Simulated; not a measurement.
# N4Be4Ca2, PBE: a self-consistent calculation at fixed positions

Program: an electronic-structure code (development build), plane waves with its own PAW datasets. The cell is strained, with displaced atoms. It was generated, and needn't be a real material.

## Input

Lengths are in Å, energies in eV and positions fractional. Keys for the starting density, mixing and convergence are left out.

```yaml
crystal:
  lattice:
    - [-2.861627, 2.681743, 3.580143]
    - [2.732, -2.726438, 3.511485]
    - [2.881214, 2.746025, -3.616274]
  atoms:
    - { symbol: "N", position: [0.345131, 0.857919, 0.169312] }
    - { symbol: "N", position: [0.868029, 0.654874, 0.50747] }
    - { symbol: "N", position: [0.689682, 0.218545, 0.849004] }
    - { symbol: "N", position: [0.141889, 0.317439, 0.523669] }
    - { symbol: Be, position: [0.877256, 0.375798, 0.285036] }
    - { symbol: Be, position: [0.405996, 0.10842, 0.496184] }
    - { symbol: Be, position: [0.07737, 0.609232, 0.710251] }
    - { symbol: Be, position: [0.621546, 0.89513, 0.519867] }
    - { symbol: Ca, position: [0.207452, 0.194735, 0.950534] }
    - { symbol: Ca, position: [0.74745, 0.756301, 0.016986] }
kpoints:
  mp_grid: { grid: [4, 4, 5], shift: [0.5, 0.0, 0.0] }
magnetization:
  spin_polarized: false
scf:
  occupations: { method: fermi_dirac }
  lower_state_search: "off"
hamiltonian:
  pseudopotentials: { kind: paw }
  xc: pbe
basis:
  ecutwfc: 420
```

## Result

- Free energy: -5546.8323 eV per cell, -554.6832 eV per atom (its zero depends on the PAW datasets)
- Energy extrapolated to zero smearing: -5546.8323 eV per cell
- Valence electrons: 48
- k-points at the start of the run: 40
- Spin: not polarised

Electrons near each atom are the smooth valence density's integral over a sphere (radii in Å: N 1.02, Be 1.31, Ca 1.40). The spheres may overlap, only waves up to 11 Å⁻¹ are summed, and the values aren't ionic charges.

| Atom | Electrons |
|---|---|
| N 1 | 5.08 |
| N 2 | 5.34 |
| N 3 | 5.08 |
| N 4 | 5.06 |
| Be 5 | 4.71 |
| Be 6 | 4.39 |
| Be 7 | 5.34 |
| Be 8 | 3.48 |
| Ca 9 | 8.58 |
| Ca 10 | 8.51 |

Long-wave Fourier components of the smooth valence density, as the integral over the cell of the density times exp(-iG·r), in electrons:

| h k l | d, Å | Re | Im |
|---|---|---|---|
| 1 0 -1 | 4.480 | -2.87 | -1.00 |
| 0 1 -1 | 4.336 | -0.85 | 1.63 |
| 0 1 0 | 4.322 | 2.17 | -0.98 |
| 1 0 0 | 4.283 | 3.57 | 0.88 |
| 0 0 1 | 3.914 | 7.04 | 2.01 |
| 1 -1 0 | 3.888 | 5.84 | -1.77 |
| 1 1 -1 | 3.544 | 6.26 | -3.40 |
| 1 -1 -1 | 2.805 | 4.91 | -1.75 |
| 1 -1 1 | 2.714 | 5.16 | 1.34 |
| 1 1 -2 | 2.674 | -14.3 | -3.20 |
| 2 0 -1 | 2.641 | -16.6 | -1.07 |
| 0 2 -1 | 2.598 | -12.7 | 1.52 |
| 1 1 0 | 2.583 | -12.5 | -4.26 |
| 1 0 -2 | 2.386 | 6.35 | 0.93 |

This state isn't known to be the ground state.
